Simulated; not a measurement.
# GeSc4SrLi2, r2SCAN: a self-consistent calculation at fixed positions

Program: an electronic-structure code (development build), plane waves with its own PAW datasets. The cell is a known structure type with other elements put in, at an estimated volume. It was generated, and needn't be a real material.

## Input

Lengths are in Å, energies in eV and positions fractional. Keys for the starting density, mixing and convergence are left out.

```yaml
crystal:
  lattice:
    - [-3.242531, 3.242531, 3.84177]
    - [3.242531, -3.242531, 3.84177]
    - [3.242531, 3.242531, -3.84177]
  atoms:
    - { symbol: Ge, position: [0.5, 0.5, 0.0] }
    - { symbol: Sc, position: [0.14205, 0.53335, 0.0] }
    - { symbol: Sc, position: [0.46665, 0.46665, 0.6087] }
    - { symbol: Sc, position: [0.53335, 0.14205, 0.0] }
    - { symbol: Sc, position: [0.85795, 0.85795, 0.3913] }
    - { symbol: Sr, position: [0.0, 0.0, 0.0] }
    - { symbol: Li, position: [0.75, 0.25, 0.5] }
    - { symbol: Li, position: [0.25, 0.75, 0.5] }
kpoints:
  mp_grid: { grid: [4, 4, 4], shift: [0.0, 0.0, 0.0] }
magnetization:
  spin_polarized: false
scf:
  occupations: { method: fermi_dirac }
  lower_state_search: "off"
hamiltonian:
  pseudopotentials: { kind: paw }
  xc: r2scan
basis:
  ecutwfc: 500
```

## Result

- Free energy: -16820.1982 eV per cell, -2102.5248 eV per atom (its zero depends on the PAW datasets)
- Energy extrapolated to zero smearing: -16820.0226 eV per cell
- Valence electrons: 74
- k-points at the start of the run: 13
- Spin: not polarised

Electrons near each atom are the smooth valence density's integral over a sphere (radii in Å: Ge 1.40, Sc 1.40, Sr 1.40, Li 1.40). The spheres may overlap, only waves up to 11 Å⁻¹ are summed, and the values aren't ionic charges.

| Atom | Electrons |
|---|---|
| Ge 1 | 14.10 |
| Sc 2 | 9.82 |
| Sc 3 | 9.82 |
| Sc 4 | 9.82 |
| Sc 5 | 9.82 |
| Sr 6 | 8.30 |
| Li 7 | 3.07 |
| Li 8 | 3.07 |

Long-wave Fourier components of the smooth valence density, as its integral over the cell times exp(-iG·r), in electrons:

| h k l | d, Å | Re | Im |
|---|---|---|---|
| 0 1 0 | 4.956 | -11.0 | 0.00 |
| 0 1 -1 | 4.956 | -11.0 | 0.00 |
| 1 0 0 | 4.956 | -11.0 | 0.00 |
| 1 0 -1 | 4.956 | -11.0 | 0.00 |
| 0 0 1 | 4.586 | 17.7 | 0.00 |
| 1 -1 0 | 4.586 | 17.7 | 0.00 |
| 1 1 -1 | 3.842 | -0.88 | 0.00 |
| 1 -1 1 | 3.243 | -1.53 | 0.00 |
| 1 -1 -1 | 3.243 | -1.53 | 0.00 |
| 0 2 -1 | 2.945 | 16.4 | -19.5 |
| 1 1 0 | 2.945 | 16.4 | 19.5 |
| 1 1 -2 | 2.945 | 16.4 | 19.5 |
| 2 0 -1 | 2.945 | 16.4 | -19.5 |
| 0 1 1 | 2.713 | -2.06 | -11.6 |

This state isn't known to be the ground state.
